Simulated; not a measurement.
# NiSe2, a composed functional: a self-consistent calculation at fixed positions

Program: an electronic-structure code (development build), plane waves with its own PAW datasets. The cell is a known structure type with other elements put in, at an estimated volume. It was generated, and needn't be a real material.

## Input

Lengths are in Å, energies in eV and positions fractional. Keys for the starting density, mixing and convergence are left out.

```yaml
crystal:
  lattice:
    - [1.819866, 3.152099, 0.0]
    - [-1.819866, 3.152099, 0.0]
    - [0.0, 0.0, 5.164777]
  atoms:
    - { symbol: Ni, position: [0.0, 0.0, 0.0], spin: 2.0 }
    - { symbol: Se, position: [0.3333, 0.3334, 0.25] }
    - { symbol: Se, position: [0.6667, 0.6666, 0.75] }
kpoints:
  mp_grid: { grid: [6, 6, 4], shift: [0, 0, 0] }
magnetization:
  spin_polarized: true
scf:
  occupations: { method: fermi_dirac }
hamiltonian:
  pseudopotentials: { kind: paw }
  xc:
    exchange: pbe
    correlation: pbe
    exx: { coeff: 0.375, omega: 0.219 }
basis:
  ecutwfc: 420
```

## Result

- Free energy: -16780.3977 eV per cell, -5593.4659 eV per atom (its zero depends on the PAW datasets)
- Energy extrapolated to zero smearing: -16780.3791 eV per cell
- Valence electrons: 50
- k-points at the start of the run: 47
- Spin: collinear
- Total spin moment of the cell: about -0.1 μB

Electrons near each atom are the smooth valence density's integral over a sphere (radii in Å: Ni 1.38, Se 1.40). The spheres may overlap, only waves up to 11 Å⁻¹ are summed, and the values aren't ionic charges. The spin moments are the program's own, from other spheres that don't overlap.

| Atom | Electrons | Spin moment, μB |
|---|---|---|
| Ni 1 | 17.63 | -1.28 |
| Se 2 | 14.90 | 0.38 |
| Se 3 | 14.90 | 0.38 |

Long-wave Fourier components of the smooth valence density, as the integral over the cell of the density times exp(-iG·r), in electrons:

| h k l | d, Å | Re | Im |
|---|---|---|---|
| 0 0 1 | 5.165 | 16.1 | 0.00 |
| 0 1 0 | 3.152 | 2.67 | 0.00 |
| 1 1 0 | 3.152 | 2.68 | 0.00 |
| 1 0 0 | 3.152 | 2.68 | 0.00 |
| 0 1 1 | 2.691 | -4.62 | 0.00 |
| 0 1 -1 | 2.691 | 30.1 | 0.00 |
| 1 0 1 | 2.691 | -4.63 | 0.00 |
| 1 0 -1 | 2.691 | 30.1 | 0.00 |
| 1 1 1 | 2.691 | 30.1 | 0.00 |
| 1 1 -1 | 2.691 | -4.63 | 0.00 |
| 0 0 2 | 2.582 | -7.00 | 0.00 |
| 0 1 2 | 1.998 | 18.2 | 0.00 |
| 0 1 -2 | 1.998 | 18.2 | 0.00 |
| 1 0 2 | 1.998 | 18.2 | 0.00 |

This state isn't known to be the ground state.
